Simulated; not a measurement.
# InAg2Ce, PBE: a self-consistent calculation at fixed positions

Program: an electronic-structure code (development build), plane waves with its own PAW datasets. The cell is a known structure type with other elements put in, then strained and with its atoms displaced. It was generated, and needn't be a real material.

## Input

Lengths are in Å, energies in eV and positions fractional. Keys for the starting density, mixing and convergence are left out.

```yaml
crystal:
  lattice:
    - [-0.013809, 3.41362, 3.418487]
    - [3.406677, -0.004824, 3.409503]
    - [3.416803, 3.414762, -0.014951]
  atoms:
    - { symbol: In, position: [0.985617, 0.010316, 0.014525] }
    - { symbol: Ag, position: [0.254164, 0.223308, 0.222115] }
    - { symbol: Ag, position: [0.760639, 0.784561, 0.774059] }
    - { symbol: Ce, position: [0.453212, 0.496506, 0.518258] }
kpoints:
  mp_grid: { grid: [5, 5, 5], shift: [0.0, 0.5, 0.0] }
magnetization:
  spin_polarized: false
scf:
  occupations: { method: fermi_dirac }
  lower_state_search: "off"
hamiltonian:
  pseudopotentials: { kind: paw }
  xc: pbe
basis:
  ecutwfc: 420
```

## Result

- Free energy: -27354.8343 eV per cell, -6838.7086 eV per atom (its zero depends on the PAW datasets)
- Energy extrapolated to zero smearing: -27354.7319 eV per cell
- Valence electrons: 63
- k-points at the start of the run: 63
- Spin: not polarised

Electrons near each atom are the smooth valence density's integral over a sphere (radii in Å: In 1.40, Ag 1.40, Ce 1.40). The spheres may overlap, only waves up to 11 Å⁻¹ are summed, and the values aren't ionic charges.

| Atom | Electrons |
|---|---|
| In 1 | 11.61 |
| Ag 2 | 18.28 |
| Ag 3 | 18.29 |
| Ce 4 | 9.50 |

Long-wave Fourier components of the smooth valence density, as its integral over the cell times exp(-iG·r), in electrons:

| h k l | d, Å | Re | Im |
|---|---|---|---|
| 0 0 1 | 3.958 | 7.44 | -0.02 |
| 1 0 0 | 3.956 | 3.47 | -1.14 |
| 0 1 0 | 3.942 | 8.26 | -0.89 |
| 1 1 1 | 3.935 | -8.12 | -1.30 |
| 1 1 0 | 3.421 | -13.1 | 3.89 |
| 0 1 1 | 3.419 | -11.9 | -1.51 |
| 1 0 1 | 3.417 | -13.1 | 1.93 |
| 1 0 -1 | 2.427 | 29.3 | 1.00 |
| 0 1 -1 | 2.420 | 29.7 | -0.23 |
| 1 -1 0 | 2.418 | 29.2 | 1.23 |
| 2 1 1 | 2.416 | 27.6 | -0.53 |
| 1 1 2 | 2.415 | 26.7 | -1.54 |
| 1 2 1 | 2.410 | 26.2 | -1.63 |
| 1 1 -1 | 2.067 | 4.24 | -0.23 |

This state isn't known to be the ground state.
